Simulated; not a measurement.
# Ta8Ni4, BLYP: a self-consistent calculation at fixed positions

Program: an electronic-structure code (development build), plane waves with its own PAW datasets. The cell matches entry 1522296 of the Crystallography Open Database, at 1.040 times its volume per atom.

## Input

Lengths are in Å, energies in eV and positions fractional. Keys for the starting density, mixing and convergence are left out.

```yaml
crystal:
  lattice:
    - [-6.29848851, 6.29848851, 4.93665316]
    - [3.14924426, -3.14924426, 2.46832658]
    - [3.14924426, 3.14924426, -2.46832658]
  atoms:
    - { symbol: Ta, position: [0.329, 0.158, 0.816] }
    - { symbol: Ta, position: [0.829, 0.158, 0.816] }
    - { symbol: Ta, position: [0.079, 0.342, 0.5] }
    - { symbol: Ta, position: [0.579, 0.342, 0.5] }
    - { symbol: Ta, position: [0.171, 0.842, 0.184] }
    - { symbol: Ta, position: [0.671, 0.842, 0.184] }
    - { symbol: Ta, position: [0.421, 0.658, 0.5] }
    - { symbol: Ta, position: [0.921, 0.658, 0.5] }
    - { symbol: Ni, position: [0.125, 0.25, 0.0] }
    - { symbol: Ni, position: [0.625, 0.25, 0.0] }
    - { symbol: Ni, position: [0.375, 0.75, 0.0] }
    - { symbol: Ni, position: [0.875, 0.75, 0.0] }
kpoints:
  mp_grid: { grid: [3, 5, 4], shift: [0.5, 0.0, 0.0] }
magnetization:
  spin_polarized: true
scf:
  occupations: { method: gaussian, width: 0.0116 }
hamiltonian:
  pseudopotentials: { kind: paw }
  xc: blyp
basis:
  ecutwfc: 420
```

## Result

- Free energy: -103044.6650 eV per cell, -8587.0554 eV per atom (its zero depends on the PAW datasets)
- Energy extrapolated to zero smearing: -103044.6644 eV per cell
- Valence electrons: 176
- k-points at the start of the run: 31
- Spin: collinear, with every site's spin moment under 0.01 μB

Electrons near each atom are the smooth valence density's integral over a sphere (radii in Å: Ta 1.40, Ni 1.38). The spheres may overlap, only waves up to 11 Å⁻¹ are summed, and the values aren't ionic charges.

| Atom | Electrons |
|---|---|
| Ta 1 | 11.21 |
| Ta 2 | 11.21 |
| Ta 3 | 11.21 |
| Ta 4 | 11.21 |
| Ta 5 | 11.21 |
| Ta 6 | 11.21 |
| Ta 7 | 11.21 |
| Ta 8 | 11.21 |
| Ni 9 | 18.11 |
| Ni 10 | 18.11 |
| Ni 11 | 18.11 |
| Ni 12 | 18.11 |

Long-wave Fourier components of the smooth valence density, as its integral over the cell times exp(-iG·r), in electrons:

| h k l | d, Å | Re | Im |
|---|---|---|---|
| 2 -1 0 | 4.454 | 40.6 | 0.00 |
| 0 0 1 | 4.454 | 40.6 | 0.00 |
| 2 -1 -1 | 3.149 | 33.4 | 0.00 |
| 2 -1 1 | 3.149 | 33.4 | 0.00 |
| 2 1 -1 | 2.468 | -9.06 | 0.00 |
| 2 -2 0 | 2.446 | -30.2 | 0.00 |
| 2 0 -2 | 2.446 | 30.2 | 0.00 |
| 0 1 -2 | 2.446 | -30.2 | 0.00 |
| 2 -2 1 | 2.446 | 30.2 | 0.00 |
| 4 -1 -1 | 2.446 | -30.2 | 0.00 |
| 0 1 1 | 2.446 | 30.2 | 0.00 |
| 4 -1 0 | 2.446 | 30.2 | 0.00 |
| 2 0 1 | 2.446 | -30.2 | 0.00 |
| 4 -2 0 | 2.227 | 51.0 | 0.00 |

This state isn't known to be the ground state.
